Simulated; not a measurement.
# PtCoO2, HSE06: a self-consistent calculation at fixed positions

Program: an electronic-structure code (development build), plane waves with its own PAW datasets. The cell is a known structure type with other elements put in, then strained and with its atoms displaced. It was generated, and needn't be a real material.

## Input

Lengths are in Å, energies in eV and positions fractional. Keys for the starting density, mixing and convergence are left out.

```yaml
crystal:
  lattice:
    - [1.397755, 2.497368, -0.125863]
    - [-1.391793, 2.493926, -0.086958]
    - [-0.083489, -1.921171, 6.087402]
  atoms:
    - { symbol: Pt, position: [0.058933, 0.963673, 0.017997] }
    - { symbol: Co, position: [0.535493, 0.61449, 0.513078], spin: 3.0 }
    - { symbol: O, position: [0.091414, 0.119083, 0.385179] }
    - { symbol: O, position: [0.892729, 0.926412, 0.645915] }
kpoints:
  mp_grid: { grid: [7, 7, 3], shift: [0, 0, 0] }
magnetization:
  spin_polarized: true
scf:
  occupations: { method: fermi_dirac }
hamiltonian:
  pseudopotentials: { kind: paw }
  xc: hse06
basis:
  ecutwfc: 420
```

## Result

- Free energy: -18778.9618 eV per cell, -4694.7404 eV per atom (its zero depends on the PAW datasets)
- Energy extrapolated to zero smearing: -18778.9514 eV per cell
- Valence electrons: 47
- k-points at the start of the run: 74
- Spin: collinear
- Total spin moment of the cell: about 0.2 μB

Electrons near each atom are the smooth valence density's integral over a sphere (radii in Å: Pt 1.40, Co 1.39, O 0.95). The spheres may overlap, only waves up to 11 Å⁻¹ are summed, and the values aren't ionic charges. The spin moments are the program's own, from other spheres that don't overlap.

| Atom | Electrons | Spin moment, μB |
|---|---|---|
| Pt 1 | 16.80 | 0.18 |
| Co 2 | 19.85 | 0.01 |
| O 3 | 6.02 | 0.00 |
| O 4 | 5.93 | 0.00 |

Long-wave Fourier components of the smooth valence density, as its integral over the cell times exp(-iG·r), in electrons:

| h k l | d, Å | Re | Im |
|---|---|---|---|
| 0 0 1 | 5.998 | -7.41 | 0.24 |
| 0 0 2 | 2.999 | 22.3 | -4.36 |
| 1 1 -1 | 2.494 | 4.99 | 8.27 |
| 0 1 0 | 2.405 | 5.97 | 8.27 |
| 1 0 0 | 2.391 | 3.05 | -0.26 |
| 1 0 -1 | 2.389 | 18.0 | -3.77 |
| 0 1 -1 | 2.359 | 15.4 | -3.63 |
| 1 1 0 | 2.348 | 16.8 | -10.1 |
| 1 1 -2 | 2.261 | 8.44 | -7.45 |
| 0 1 1 | 2.124 | 7.77 | -4.96 |
| 1 0 1 | 2.084 | 9.26 | -5.90 |
| 1 0 -2 | 2.080 | -7.02 | -1.42 |
| 0 1 -2 | 2.032 | -6.15 | 7.77 |
| 0 0 3 | 1.999 | 1.44 | -1.22 |

This state isn't known to be the ground state. A hybrid can settle in a wrong state on a partly filled d or f shell, so these values are doubtful.
